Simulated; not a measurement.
# Sr4H4I4, PBE: a self-consistent calculation at fixed positions

Program: an electronic-structure code (development build), plane waves with its own PAW datasets. The cell is strained, with displaced atoms. It was generated, and needn't be a real material.

## Input

Lengths are in Å, energies in eV and positions fractional. Keys for the starting density, mixing and convergence are left out.

```yaml
crystal:
  lattice:
    - [8.59499, -0.001042, -0.022204]
    - [-0.000521, 4.385788, -0.032864]
    - [4.276033, -0.064054, 8.365452]
  atoms:
    - { symbol: Sr, position: [0.430436, 0.478944, 0.175377] }
    - { symbol: Sr, position: [0.866817, 0.480588, 0.187532] }
    - { symbol: Sr, position: [0.397994, 0.045965, 0.785944] }
    - { symbol: Sr, position: [0.880504, 0.97305, 0.768294] }
    - { symbol: H, position: [0.050149, 0.963258, 0.979078] }
    - { symbol: H, position: [0.477296, 0.014621, 0.011348] }
    - { symbol: H, position: [0.259242, 0.553155, 0.002259] }
    - { symbol: H, position: [0.742885, 0.508802, 0.985162] }
    - { symbol: I, position: [0.154257, 0.521775, 0.66625] }
    - { symbol: I, position: [0.664234, 0.492909, 0.678566] }
    - { symbol: I, position: [0.055509, 0.997824, 0.352559] }
    - { symbol: I, position: [0.610134, 0.027646, 0.322481] }
kpoints:
  mp_grid: { grid: [3, 4, 2], shift: [0.0, 0.5, 0.0] }
magnetization:
  spin_polarized: false
scf:
  occupations: { method: fermi_dirac }
  lower_state_search: "off"
hamiltonian:
  pseudopotentials: { kind: paw }
  xc: pbe
basis:
  ecutwfc: 420
```

## Result

- Free energy: -44302.8169 eV per cell, -3691.9014 eV per atom (its zero depends on the PAW datasets)
- Energy extrapolated to zero smearing: -44302.8169 eV per cell
- Valence electrons: 112
- k-points at the start of the run: 12
- Spin: not polarised

Electrons near each atom are the smooth valence density's integral over a sphere (radii in Å: Sr 1.40, H 0.66, I 1.40). The spheres may overlap, only waves up to 11 Å⁻¹ are summed, and the values aren't ionic charges.

| Atom | Electrons |
|---|---|
| Sr 1 | 7.98 |
| Sr 2 | 8.05 |
| Sr 3 | 8.05 |
| Sr 4 | 8.05 |
| H 5 | 0.58 |
| H 6 | 0.62 |
| H 7 | 0.59 |
| H 8 | 0.62 |
| I 9 | 15.20 |
| I 10 | 15.25 |
| I 11 | 15.14 |
| I 12 | 15.25 |

Long-wave Fourier components of the smooth valence density, as its integral over the cell times exp(-iG·r), in electrons:

| h k l | d, Å | Re | Im |
|---|---|---|---|
| 0 0 1 | 8.376 | -16.7 | 2.54 |
| 1 0 0 | 7.663 | 0.85 | 7.99 |
| 1 0 1 | 7.631 | -1.34 | 0.09 |
| 1 0 -1 | 4.694 | -10.5 | -1.30 |
| 1 0 2 | 4.671 | 2.56 | -5.27 |
| 0 1 0 | 4.385 | -0.26 | -2.82 |
| 2 0 1 | 4.298 | 0.49 | 7.68 |
| 0 0 2 | 4.188 | -41.8 | -3.82 |
| 0 1 -1 | 3.909 | -0.72 | 20.0 |
| 0 1 1 | 3.861 | -7.68 | -20.3 |
| 2 0 0 | 3.832 | 6.56 | -20.2 |
| 1 1 0 | 3.817 | 4.86 | 6.85 |
| 2 0 2 | 3.816 | 0.67 | 21.2 |
| 1 -1 1 | 3.814 | 3.14 | -2.73 |

This state isn't known to be the ground state.
